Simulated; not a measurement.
# Au2SrSi2, PBE: a self-consistent calculation at fixed positions

Program: an electronic-structure code (development build), plane waves with its own PAW datasets. The cell is disordered. It was generated, and needn't be a real material.

## Input

Lengths are in Å, energies in eV and positions fractional. Keys for the starting density, mixing and convergence are left out.

```yaml
crystal:
  lattice:
    - [5.229295, -0.274486, -1.063092]
    - [-0.645602, 4.578626, 0.332584]
    - [0.774508, -0.187526, 4.236133]
  atoms:
    - { symbol: Au, position: [0.649854, 0.576664, 0.726111] }
    - { symbol: Au, position: [0.210368, 0.474018, 0.995074] }
    - { symbol: Sr, position: [0.520449, 0.048769, 0.271669] }
    - { symbol: Si, position: [0.996349, 0.899262, 0.424949] }
    - { symbol: Si, position: [0.005741, 0.399399, 0.486652] }
kpoints:
  mp_grid: { grid: [4, 4, 4], shift: [0.5, 0.0, 0.0] }
magnetization:
  spin_polarized: false
scf:
  occupations: { method: gaussian, width: 0.018 }
  lower_state_search: "off"
hamiltonian:
  pseudopotentials: { kind: paw }
  xc: pbe
basis:
  ecutwfc: 420
```

## Result

- Free energy: -31114.1234 eV per cell, -6222.8247 eV per atom (its zero depends on the PAW datasets)
- Energy extrapolated to zero smearing: -31114.1234 eV per cell
- Valence electrons: 56
- k-points at the start of the run: 32
- Spin: not polarised

Electrons near each atom are the smooth valence density's integral over a sphere (radii in Å: Au 1.40, Sr 1.40, Si 1.40). The spheres may overlap, only waves up to 11 Å⁻¹ are summed, and the values aren't ionic charges.

| Atom | Electrons |
|---|---|
| Au 1 | 18.00 |
| Au 2 | 18.04 |
| Sr 3 | 8.21 |
| Si 4 | 3.49 |
| Si 5 | 3.82 |

Long-wave Fourier components of the smooth valence density, as its integral over the cell times exp(-iG·r), in electrons:

| h k l | d, Å | Re | Im |
|---|---|---|---|
| 1 0 0 | 5.233 | -7.52 | -1.68 |
| 0 1 0 | 4.541 | -22.0 | 2.55 |
| 0 0 1 | 4.310 | 7.61 | 7.45 |
| 1 -1 0 | 3.833 | 5.62 | 6.76 |
| 1 0 -1 | 3.355 | 11.5 | -11.1 |
| 1 0 1 | 3.299 | -6.71 | -16.8 |
| 1 1 0 | 3.132 | -7.41 | 1.16 |
| 0 1 -1 | 3.128 | -4.23 | 13.4 |
| 0 1 1 | 3.124 | -17.6 | -18.5 |
| 1 -1 -1 | 2.881 | -5.47 | -2.01 |
| 1 -1 1 | 2.847 | 1.82 | 25.6 |
| 2 0 0 | 2.617 | -7.19 | -15.5 |
| 1 1 -1 | 2.547 | -14.8 | 5.85 |
| 1 1 1 | 2.520 | 7.26 | 14.6 |

This state isn't known to be the ground state.
